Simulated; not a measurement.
# NaCrSe2, BLYP with spin-orbit coupling: a self-consistent calculation at fixed positions

Program: an electronic-structure code (development build), plane waves with its own PAW datasets. The cell is strained, with displaced atoms. It was generated, and needn't be a real material.

## Input

Lengths are in Å, energies in eV and positions fractional. Keys for the starting density, mixing and convergence are left out.

```yaml
crystal:
  lattice:
    - [1.871556, 3.207037, -0.114409]
    - [-1.770334, 3.148597, -0.013387]
    - [-0.21776, -2.252946, 6.918948]
  atoms:
    - { symbol: Na, position: [0.539872, 0.521958, 0.457872] }
    - { symbol: Cr, position: [0.006097, 0.886431, 0.993937], spin: 3, spin_axis: [-0.02991, -0.30948, 0.95044] }
    - { symbol: Se, position: [0.273733, 0.298549, 0.789516] }
    - { symbol: Se, position: [0.869296, 0.668063, 0.199335] }
kpoints:
  mp_grid: { grid: [6, 6, 3], shift: [0.5, 0.0, 0.0] }
magnetization:
  noncollinear: true
  spin_orbit: true
scf:
  occupations: { method: fermi_dirac }
hamiltonian:
  pseudopotentials: { kind: paw_fr }
  xc: blyp
basis:
  ecutwfc: 420
```

## Result

- Free energy: -15836.5350 eV per cell, -3959.1337 eV per atom (its zero depends on the PAW datasets)
- Energy extrapolated to zero smearing: -15836.5177 eV per cell
- Valence electrons: 55
- k-points at the start of the run: 108
- Spin: spinor wavefunctions
- Total spin moment of the cell: about (0.0, -0.4, 3.0) μB

Electrons near each atom are the smooth valence density's integral over a sphere (radii in Å: Na 1.40, Cr 1.40, Se 1.40). The spheres may overlap, only waves up to 11 Å⁻¹ are summed, and the values aren't ionic charges. The spin moments are the program's own, under a smooth weight round each atom that overlaps its neighbours', so an atom can show some of a neighbour's spin and they needn't add up to the total.

| Atom | Electrons | Spin moment (x, y, z), μB |
|---|---|---|
| Na 1 | 8.38 | 0.00, 0.00, 0.01 |
| Cr 2 | 13.65 | 0.02, -0.38, 2.51 |
| Se 3 | 15.26 | 0.00, -0.01, 0.04 |
| Se 4 | 15.37 | 0.00, -0.01, 0.07 |

Long-wave Fourier components of the smooth valence density, as the integral over the cell of the density times exp(-iG·r), in electrons:

| h k l | d, Å | Re | Im |
|---|---|---|---|
| 0 0 1 | 6.865 | 13.0 | -1.39 |
| 0 0 2 | 3.432 | -3.88 | 2.91 |
| 1 1 -1 | 3.156 | -1.31 | 11.3 |
| 1 0 0 | 3.129 | 9.13 | -1.59 |
| 1 0 -1 | 3.113 | -1.12 | 4.68 |
| 0 1 0 | 3.092 | -8.33 | 6.30 |
| 1 1 0 | 3.002 | -7.04 | 10.8 |
| 0 1 -1 | 2.960 | -8.16 | 1.77 |
| 1 1 -2 | 2.750 | 28.1 | -7.51 |
| 0 1 1 | 2.698 | 28.1 | 8.96 |
| 1 0 1 | 2.639 | 33.1 | -7.93 |
| 1 0 -2 | 2.611 | -9.08 | 11.0 |
| 1 1 1 | 2.469 | -6.80 | 8.40 |
| 0 1 -2 | 2.453 | -1.18 | 8.54 |

This state isn't known to be the ground state.
